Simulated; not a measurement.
# Co4Sc2Sn2, r2SCAN: a self-consistent calculation at fixed positions

Program: an electronic-structure code (development build), plane waves with its own PAW datasets. The cell is strained, with displaced atoms. It was generated, and needn't be a real material.

## Input

Lengths are in Å, energies in eV and positions fractional. Keys for the starting density, mixing and convergence are left out.

```yaml
crystal:
  lattice:
    - [-2.978136, 5.999984, 2.991888]
    - [3.128273, -0.000153, 3.142331]
    - [3.093856, 3.040719, 0.034265]
  atoms:
    - { symbol: Co, position: [0.111374, 0.321695, 0.252963] }
    - { symbol: Co, position: [0.619854, 0.793251, 0.270471] }
    - { symbol: Co, position: [0.34986, 0.166969, 0.713143] }
    - { symbol: Co, position: [0.904884, 0.655604, 0.702611] }
    - { symbol: Sc, position: [0.250002, 0.745473, 0.441438] }
    - { symbol: Sc, position: [0.69805, 0.25375, 0.497923] }
    - { symbol: Sn, position: [0.050439, 0.041056, 0.920116] }
    - { symbol: Sn, position: [0.515991, 0.530155, 0.907613] }
kpoints:
  mp_grid: { grid: [3, 5, 5], shift: [0.0, 0.5, 0.0] }
magnetization:
  spin_polarized: false
scf:
  occupations: { method: fermi_dirac, width: 0.0771 }
  lower_state_search: "off"
hamiltonian:
  pseudopotentials: { kind: paw }
  xc: r2scan
basis:
  ecutwfc: 500
```

## Result

- Free energy: -36882.5136 eV per cell, -4610.3142 eV per atom (its zero depends on the PAW datasets)
- Energy extrapolated to zero smearing: -36882.4426 eV per cell
- Valence electrons: 118
- k-points at the start of the run: 38
- Spin: not polarised

Electrons near each atom are the smooth valence density's integral over a sphere (radii in Å: Co 1.39, Sc 1.40, Sn 1.40). The spheres may overlap, only waves up to 11 Å⁻¹ are summed, and the values aren't ionic charges.

| Atom | Electrons |
|---|---|
| Co 1 | 16.92 |
| Co 2 | 17.10 |
| Co 3 | 17.39 |
| Co 4 | 16.70 |
| Sc 5 | 10.10 |
| Sc 6 | 9.97 |
| Sn 7 | 12.96 |
| Sn 8 | 12.72 |

Long-wave Fourier components of the smooth valence density, as the integral over the cell of the density times exp(-iG·r), in electrons:

| h k l | d, Å | Re | Im |
|---|---|---|---|
| 1 0 0 | 6.921 | 0.73 | -6.47 |
| 0 1 0 | 3.759 | -3.74 | -0.28 |
| 0 1 1 | 3.746 | 5.31 | -1.23 |
| 1 0 1 | 3.671 | 4.31 | -1.02 |
| 1 -1 0 | 3.574 | 20.1 | -2.83 |
| 1 1 1 | 3.574 | -5.76 | -5.24 |
| 0 0 1 | 3.523 | -7.32 | 6.01 |
| 2 0 0 | 3.460 | 7.52 | -13.0 |
| 1 1 0 | 3.086 | -19.6 | -10.7 |
| 1 -1 -1 | 3.072 | -22.9 | -0.14 |
| 2 0 1 | 3.020 | -22.0 | 1.52 |
| 2 1 1 | 2.805 | -4.40 | -8.29 |
| 2 -1 0 | 2.800 | -3.34 | -5.91 |
| 1 0 -1 | 2.788 | -0.59 | -3.72 |

This state isn't known to be the ground state. Spin polarisation was switched off, and a magnetic state may lie much lower.
